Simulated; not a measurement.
# Sr4Pd4In2, PBEsol: a self-consistent calculation at fixed positions

Program: an electronic-structure code (development build), plane waves with its own PAW datasets. The cell is strained, with displaced atoms. It was generated, and needn't be a real material.

## Input

Lengths are in Å, energies in eV and positions fractional. Keys for the starting density, mixing and convergence are left out.

```yaml
crystal:
  lattice:
    - [-0.039729, 6.054989, -0.002778]
    - [5.278153, -3.062013, -0.052399]
    - [2.052686, -0.009216, -8.016479]
  atoms:
    - { symbol: Sr, position: [0.46897, 0.697743, 0.667609] }
    - { symbol: Sr, position: [0.78359, 0.309051, 0.825184] }
    - { symbol: Sr, position: [0.480152, 0.256933, 0.380855] }
    - { symbol: Sr, position: [0.187651, 0.71118, 0.165402] }
    - { symbol: Pd, position: [0.257812, 0.276939, 0.979258] }
    - { symbol: Pd, position: [0.00028, 0.736756, 0.507438] }
    - { symbol: Pd, position: [0.750312, 0.746784, 0.017056] }
    - { symbol: Pd, position: [0.011325, 0.245966, 0.486873] }
    - { symbol: In, position: [0.172534, 0.018352, 0.753116] }
    - { symbol: In, position: [0.845362, 0.968326, 0.242225] }
kpoints:
  mp_grid: { grid: [4, 4, 3], shift: [0.5, 0.0, 0.5] }
magnetization:
  spin_polarized: false
scf:
  occupations: { method: fermi_dirac, width: 0.0831 }
  lower_state_search: "off"
hamiltonian:
  pseudopotentials: { kind: paw }
  xc: pbesol
basis:
  ecutwfc: 420
```

## Result

- Free energy: -52651.8285 eV per cell, -5265.1829 eV per atom (its zero depends on the PAW datasets)
- Energy extrapolated to zero smearing: -52651.7796 eV per cell
- Valence electrons: 138
- k-points at the start of the run: 24
- Spin: not polarised

Electrons near each atom are the smooth valence density's integral over a sphere (radii in Å: Sr 1.40, Pd 1.40, In 1.40). The spheres may overlap, only waves up to 11 Å⁻¹ are summed, and the values aren't ionic charges.

| Atom | Electrons |
|---|---|
| Sr 1 | 8.09 |
| Sr 2 | 8.07 |
| Sr 3 | 8.10 |
| Sr 4 | 8.07 |
| Pd 5 | 17.27 |
| Pd 6 | 17.28 |
| Pd 7 | 17.31 |
| Pd 8 | 17.24 |
| In 9 | 11.63 |
| In 10 | 11.65 |

Long-wave Fourier components of the smooth valence density, as its integral over the cell times exp(-iG·r), in electrons:

| h k l | d, Å | Re | Im |
|---|---|---|---|
| 0 0 1 | 7.995 | -1.66 | 1.70 |
| 1 -1 0 | 5.231 | 32.5 | -2.07 |
| 1 0 0 | 5.172 | 31.0 | -3.71 |
| 0 1 0 | 5.080 | 9.84 | 0.93 |
| 0 1 1 | 4.898 | 4.09 | -0.09 |
| 1 -1 -1 | 4.668 | 15.5 | 3.79 |
| 1 0 1 | 4.631 | -9.93 | -1.27 |
| 1 -1 1 | 4.135 | 27.9 | 0.69 |
| 1 0 -1 | 4.102 | -28.9 | 5.87 |
| 0 0 2 | 3.998 | 27.1 | 1.53 |
| 0 1 -1 | 3.861 | -7.06 | 4.65 |
| 0 1 2 | 3.629 | 11.4 | -3.04 |
| 1 -1 -2 | 3.400 | 12.6 | -1.10 |
| 1 0 2 | 3.387 | 15.2 | -1.62 |

This state isn't known to be the ground state.
